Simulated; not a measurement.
# Se2F2Pr2, PBE: a self-consistent calculation at fixed positions

Program: an electronic-structure code (development build), plane waves with its own PAW datasets. The cell is a known structure type with other elements put in, then strained and with its atoms displaced. It was generated, and needn't be a real material.

## Input

Lengths are in Å, energies in eV and positions fractional. Keys for the starting density, mixing and convergence are left out.

```yaml
crystal:
  lattice:
    - [4.096725, -0.029063, 0.041367]
    - [-0.029063, 4.033123, -0.119958]
    - [0.074022, -0.214654, 7.158532]
  atoms:
    - { symbol: Se, position: [0.292476, 0.258592, 0.621996] }
    - { symbol: Se, position: [0.790216, 0.734473, 0.371749] }
    - { symbol: F, position: [0.729909, 0.179493, 0.983388] }
    - { symbol: F, position: [0.229596, 0.711119, 0.01216] }
    - { symbol: Pr, position: [0.26718, 0.25586, 0.239647] }
    - { symbol: Pr, position: [0.761628, 0.753092, 0.794495] }
kpoints:
  mp_grid: { grid: [5, 5, 3], shift: [0.5, 0.5, 0.0] }
magnetization:
  spin_polarized: false
scf:
  occupations: { method: cold, width: 0.0603 }
  lower_state_search: "off"
hamiltonian:
  pseudopotentials: { kind: paw }
  xc: pbe
basis:
  ecutwfc: 420
```

## Result

- Free energy: -26432.8580 eV per cell, -4405.4763 eV per atom (its zero depends on the PAW datasets)
- Energy extrapolated to zero smearing: -26432.8428 eV per cell
- Valence electrons: 72
- k-points at the start of the run: 38
- Spin: not polarised

Electrons near each atom are the smooth valence density's integral over a sphere (radii in Å: Se 1.40, F 0.96, Pr 1.40). The spheres may overlap, only waves up to 11 Å⁻¹ are summed, and the values aren't ionic charges.

| Atom | Electrons |
|---|---|
| Se 1 | 15.13 |
| Se 2 | 15.12 |
| F 3 | 6.74 |
| F 4 | 6.70 |
| Pr 5 | 10.39 |
| Pr 6 | 10.42 |

Long-wave Fourier components of the smooth valence density, as the integral over the cell of the density times exp(-iG·r), in electrons:

| h k l | d, Å | Re | Im |
|---|---|---|---|
| 0 0 1 | 7.148 | -4.04 | -0.62 |
| 1 0 0 | 4.096 | -0.43 | 0.04 |
| 0 1 0 | 4.027 | -0.97 | 0.39 |
| 0 1 -1 | 3.602 | -2.06 | 1.13 |
| 1 0 1 | 3.584 | 2.29 | -1.59 |
| 0 0 2 | 3.574 | -1.35 | 3.12 |
| 1 0 -1 | 3.524 | -1.77 | 5.03 |
| 0 1 1 | 3.423 | 7.12 | 3.32 |
| 1 -1 0 | 2.891 | 20.6 | -4.28 |
| 1 1 0 | 2.853 | -21.4 | 11.0 |
| 0 1 -2 | 2.756 | 23.1 | 0.00 |
| 1 -1 1 | 2.735 | -23.6 | 5.84 |
| 1 0 2 | 2.720 | -24.7 | 5.08 |
| 1 1 -1 | 2.676 | 22.2 | 0.67 |

This state isn't known to be the ground state. Spin polarisation was switched off, and a magnetic state may lie much lower.
